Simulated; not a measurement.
# Bi2Cd2I2Se4, r2SCAN: a self-consistent calculation at fixed positions

Program: an electronic-structure code (development build), plane waves with its own PAW datasets. The cell is a known structure type with other elements put in, at an estimated volume, with no exact symmetry. It was generated, and needn't be a real material.

## Input

Lengths are in Å, energies in eV and positions fractional. Keys for the starting density, mixing and convergence are left out.

```yaml
crystal:
  lattice:
    - [-0.01645822, 4.21304312, 0.00200935]
    - [7.02272152, -2.13333495, 0.00766792]
    - [0.14784885, -0.00549965, -10.04580652]
  atoms:
    - { symbol: Bi, position: [0.334018, 0.502329, 0.295024] }
    - { symbol: Bi, position: [0.678663, 0.450297, 0.67172] }
    - { symbol: Cd, position: [0.956744, 0.989746, 0.500284] }
    - { symbol: Cd, position: [0.026979, 0.033942, 0.011134] }
    - { symbol: I, position: [0.356968, 0.729781, 0.919548] }
    - { symbol: I, position: [0.625947, 0.297158, 0.06028] }
    - { symbol: Se, position: [0.986462, 0.852077, 0.308659] }
    - { symbol: Se, position: [0.019667, 0.156716, 0.758719] }
    - { symbol: Se, position: [0.36762, 0.754876, 0.541655] }
    - { symbol: Se, position: [0.702979, 0.269721, 0.44167] }
kpoints:
  mp_grid: { grid: [5, 3, 2], shift: [0.5, 0.5, 0.0] }
magnetization:
  spin_polarized: false
scf:
  occupations: { method: fermi_dirac, width: 0.0146 }
  lower_state_search: "off"
hamiltonian:
  pseudopotentials: { kind: paw }
  xc: r2scan
basis:
  ecutwfc: 500
```

## Result

- Free energy: -78329.2377 eV per cell, -7832.9238 eV per atom (its zero depends on the PAW datasets)
- Energy extrapolated to zero smearing: -78329.2377 eV per cell
- Valence electrons: 168
- k-points at the start of the run: 16
- Spin: not polarised

Electrons near each atom are the smooth valence density's integral over a sphere (radii in Å: Bi 1.40, Cd 1.40, I 1.40, Se 1.40). The spheres may overlap, only waves up to 11 Å⁻¹ are summed, and the values aren't ionic charges.

| Atom | Electrons |
|---|---|
| Bi 1 | 12.52 |
| Bi 2 | 12.59 |
| Cd 3 | 19.00 |
| Cd 4 | 18.58 |
| I 5 | 15.08 |
| I 6 | 15.14 |
| Se 7 | 15.17 |
| Se 8 | 14.94 |
| Se 9 | 14.99 |
| Se 10 | 15.05 |

Long-wave Fourier components of the smooth valence density, as its integral over the cell times exp(-iG·r), in electrons:

| h k l | d, Å | Re | Im |
|---|---|---|---|
| 0 0 1 | 10.046 | -15.4 | -1.02 |
| 0 1 0 | 7.014 | 20.2 | -6.08 |
| 0 1 1 | 5.787 | 6.39 | -7.19 |
| 0 1 -1 | 5.715 | -3.47 | -10.3 |
| 0 0 2 | 5.023 | 33.4 | 9.52 |
| 0 1 2 | 4.110 | 14.9 | 8.17 |
| 0 1 -2 | 4.058 | 40.3 | -4.29 |
| 1 -1 0 | 4.043 | 18.1 | 3.97 |
| 1 0 0 | 4.026 | 17.6 | 3.29 |
| 1 -1 -1 | 3.757 | 16.4 | 2.50 |
| 1 -1 1 | 3.745 | -10.7 | -6.17 |
| 1 0 1 | 3.741 | -1.98 | -12.1 |
| 1 0 -1 | 3.734 | -4.27 | -10.7 |
| 0 2 0 | 3.507 | -7.79 | 8.44 |

This state isn't known to be the ground state.
